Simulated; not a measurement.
# KO, r2SCAN: a self-consistent calculation at fixed positions

Program: an electronic-structure code (development build), plane waves with its own PAW datasets. The system is an isolated atom, molecule or cluster in a periodic box.

## Input

Lengths are in Å, energies in eV and positions fractional. Keys for the starting density, mixing and convergence are left out.

```yaml
crystal:
  lattice:
    - [12.018946, 0.0, 0.0]
    - [0.0, 13.520469, 0.0]
    - [0.0, 0.0, 12.273714]
  atoms:
    - { symbol: K, position: [0.504391, 0.468348, 0.995013] }
    - { symbol: O, position: [0.535088, 0.674634, 0.95814] }
kpoints:
  mp_grid: { grid: [1, 1, 1], shift: [0.0, 0.0, 0.0] }
magnetization:
  spin_polarized: false
scf:
  occupations: { method: fermi_dirac, width: 0.0288 }
  lower_state_search: "off"
hamiltonian:
  pseudopotentials: { kind: paw }
  xc: r2scan
basis:
  ecutwfc: 500
```

## Result

- Free energy: -2106.3064 eV per cell, -1053.1532 eV per atom (its zero depends on the PAW datasets)
- Energy extrapolated to zero smearing: -2106.2708 eV per cell
- Valence electrons: 15
- k-points at the start of the run: 1
- Spin: not polarised

Electrons near each atom are the smooth valence density's integral over a sphere (radii in Å: K 1.40, O 0.95). The spheres may overlap, only waves up to 11 Å⁻¹ are summed, and the values aren't ionic charges.

| Atom | Electrons |
|---|---|
| K 1 | 7.78 |
| O 2 | 5.29 |

Long-wave Fourier components of the smooth valence density, as its integral over the cell times exp(-iG·r), in electrons:

| h k l | d, Å | Re | Im |
|---|---|---|---|
| 0 1 0 | 13.521 | -10.9 | 4.37 |
| 0 0 1 | 12.274 | 14.3 | 1.97 |
| 1 0 0 | 12.019 | -14.4 | 1.67 |
| 0 1 1 | 9.088 | -11.9 | 3.02 |
| 0 1 -1 | 9.088 | -9.00 | 5.04 |
| 1 1 0 | 8.983 | 9.25 | -4.94 |
| 1 -1 0 | 8.983 | 11.7 | 3.23 |
| 1 0 1 | 8.587 | -14.1 | -0.30 |
| 1 0 -1 | 8.587 | -13.4 | 3.44 |
| 1 1 1 | 7.249 | 10.5 | -3.94 |
| 1 1 -1 | 7.249 | 7.39 | -5.24 |
| 1 -1 1 | 7.249 | 10.0 | 4.24 |
| 1 -1 -1 | 7.249 | 12.4 | 1.69 |
| 0 2 0 | 6.760 | 3.24 | -2.22 |

This state isn't known to be the ground state.
